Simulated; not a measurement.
# Rh2Si2Dy, PBE +U with spin-orbit coupling: a self-consistent calculation at fixed positions

Program: an electronic-structure code (development build), plane waves with its own PAW datasets. The cell is strained, with displaced atoms. It was generated, and needn't be a real material.

## Input

Lengths are in Å, energies in eV and positions fractional. Keys for the starting density, mixing and convergence are left out.

```yaml
crystal:
  lattice:
    - [0.071456, 4.141112, -0.175295]
    - [4.024157, 0.071456, -0.121834]
    - [2.198236, 2.322722, -4.916209]
  atoms:
    - { symbol: Rh, position: [0.809565, 0.242323, 0.450578] }
    - { symbol: Rh, position: [0.305738, 0.768188, 0.481721] }
    - { symbol: Si, position: [0.376551, 0.359102, 0.22907] }
    - { symbol: Si, position: [0.583784, 0.588541, 0.782181] }
    - { symbol: Dy, position: [0.980468, 0.969728, 0.007465] }
kpoints:
  mp_grid: { grid: [5, 5, 4], shift: [0.5, 0.0, 0.5] }
magnetization:
  noncollinear: true
  spin_orbit: true
scf:
  occupations: { method: fermi_dirac, width: 0.0117 }
hamiltonian:
  pseudopotentials: { kind: paw_fr }
  xc: pbe
  hubbard:
    projectors: all-electron-ortho-atomic
    sites: [{ species: Dy, l: f, u_eff: 3.28 }]
basis:
  ecutwfc: 420
```

## Result

- Free energy: -24697.9629 eV per cell, -4939.5926 eV per atom (its zero depends on the PAW datasets)
- Energy extrapolated to zero smearing: -24697.9618 eV per cell
- Valence electrons: 62
- k-points at the start of the run: 50
- Spin: spinor wavefunctions, with every site's spin moment under 0.01 μB

Electrons near each atom are the smooth valence density's integral over a sphere (radii in Å: Rh 1.40, Si 1.40, Dy 1.40). The spheres may overlap, only waves up to 11 Å⁻¹ are summed, and the values aren't ionic charges.

| Atom | Electrons |
|---|---|
| Rh 1 | 16.66 |
| Rh 2 | 16.62 |
| Si 3 | 4.62 |
| Si 4 | 3.82 |
| Dy 5 | 18.04 |

Eigenvalues of the Hubbard occupation matrices (spin and orbital together):

- Dy 5 4f: 0.01 0.01 0.01 0.01 0.87 0.87 0.97 0.97 0.99 0.99 0.99 0.99 0.99 0.99

Long-wave Fourier components of the smooth valence density, as its integral over the cell times exp(-iG·r), in electrons:

| h k l | d, Å | Re | Im |
|---|---|---|---|
| 0 0 1 | 4.748 | -10.2 | -6.71 |
| 1 0 1 | 3.910 | 14.2 | 0.56 |
| 0 1 1 | 3.781 | 7.21 | 0.93 |
| 1 0 0 | 3.672 | 11.9 | 1.31 |
| 0 1 0 | 3.623 | 13.6 | 2.20 |
| 1 1 1 | 2.924 | -6.36 | 7.65 |
| 1 -1 0 | 2.835 | -5.25 | 5.72 |
| 1 0 2 | 2.623 | 8.72 | 0.19 |
| 1 1 2 | 2.615 | 29.5 | 3.00 |
| 0 1 2 | 2.562 | 16.4 | 3.09 |
| 1 -1 1 | 2.453 | 28.2 | -3.31 |
| 0 1 -1 | 2.417 | 11.0 | 2.51 |
| 1 -1 -1 | 2.416 | 25.3 | -8.95 |
| 1 0 -1 | 2.413 | 9.23 | 2.91 |

A later search on this cell and these settings reached a state 706 meV per atom lower, so the state above isn't the ground state. An open f shell has many self-consistent states, and a run often ends in a higher one.
